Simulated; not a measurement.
# Pd2CeGa3, a composed functional: a self-consistent calculation at fixed positions

Program: an electronic-structure code (development build), plane waves with its own PAW datasets. The cell matches entry 1527129 of the Crystallography Open Database, at 0.988 times its volume per atom.

## Input

Lengths are in Å, energies in eV and positions fractional. Keys for the starting density, mixing and convergence are left out.

```yaml
crystal:
  lattice:
    - [5.375421, 0.0, 0.0]
    - [-2.68771, 4.655255, 0.0]
    - [0.0, 0.0, 4.237184]
  atoms:
    - { symbol: Pd, position: [0.3333, 0.6667, 0.0] }
    - { symbol: Pd, position: [0.6666, 0.3333, 0.0] }
    - { symbol: Ce, position: [0.0, 0.0, 0.0] }
    - { symbol: Ga, position: [0.5, 0.0, 0.5] }
    - { symbol: Ga, position: [0.5, 0.5, 0.5] }
    - { symbol: Ga, position: [0.0, 0.5, 0.5] }
kpoints:
  mp_grid: { grid: [4, 4, 4], shift: [0.0, 0.0, 0.0] }
magnetization:
  spin_polarized: false
scf:
  occupations: { method: fermi_dirac }
  lower_state_search: "off"
hamiltonian:
  pseudopotentials: { kind: paw }
  xc: { exchange: { pbe: 0.23, rpbe: 0.77 }, correlation: pbe }
basis:
  ecutwfc: 420
```

## Result

- Free energy: -31906.7585 eV per cell, -5317.7931 eV per atom (its zero depends on the PAW datasets)
- Energy extrapolated to zero smearing: -31906.6486 eV per cell
- Valence electrons: 87
- k-points at the start of the run: 21
- Spin: not polarised

Electrons near each atom are the smooth valence density's integral over a sphere (radii in Å: Pd 1.40, Ce 1.40, Ga 1.40). The spheres may overlap, only waves up to 11 Å⁻¹ are summed, and the values aren't ionic charges.

| Atom | Electrons |
|---|---|
| Pd 1 | 17.49 |
| Pd 2 | 17.49 |
| Ce 3 | 9.21 |
| Ga 4 | 12.26 |
| Ga 5 | 12.25 |
| Ga 6 | 12.25 |

Long-wave Fourier components of the smooth valence density, as its integral over the cell times exp(-iG·r), in electrons:

| h k l | d, Å | Re | Im |
|---|---|---|---|
| 0 1 0 | 4.655 | -18.0 | 0.00 |
| 1 0 0 | 4.655 | -18.1 | 0.00 |
| 1 -1 0 | 4.655 | -18.1 | 0.00 |
| 0 0 1 | 4.237 | 4.04 | 0.00 |
| 0 1 1 | 3.134 | 2.09 | 0.00 |
| 0 1 -1 | 3.134 | 2.09 | 0.00 |
| 1 0 1 | 3.134 | 2.08 | 0.00 |
| 1 0 -1 | 3.134 | 2.08 | 0.00 |
| 1 -1 1 | 3.134 | 2.08 | 0.00 |
| 1 -1 -1 | 3.134 | 2.08 | 0.00 |
| 1 -2 0 | 2.688 | 16.2 | 0.01 |
| 1 1 0 | 2.688 | 16.2 | 0.01 |
| 2 -1 0 | 2.688 | 16.2 | 0.01 |
| 0 2 0 | 2.328 | 16.7 | 0.00 |

This state isn't known to be the ground state.
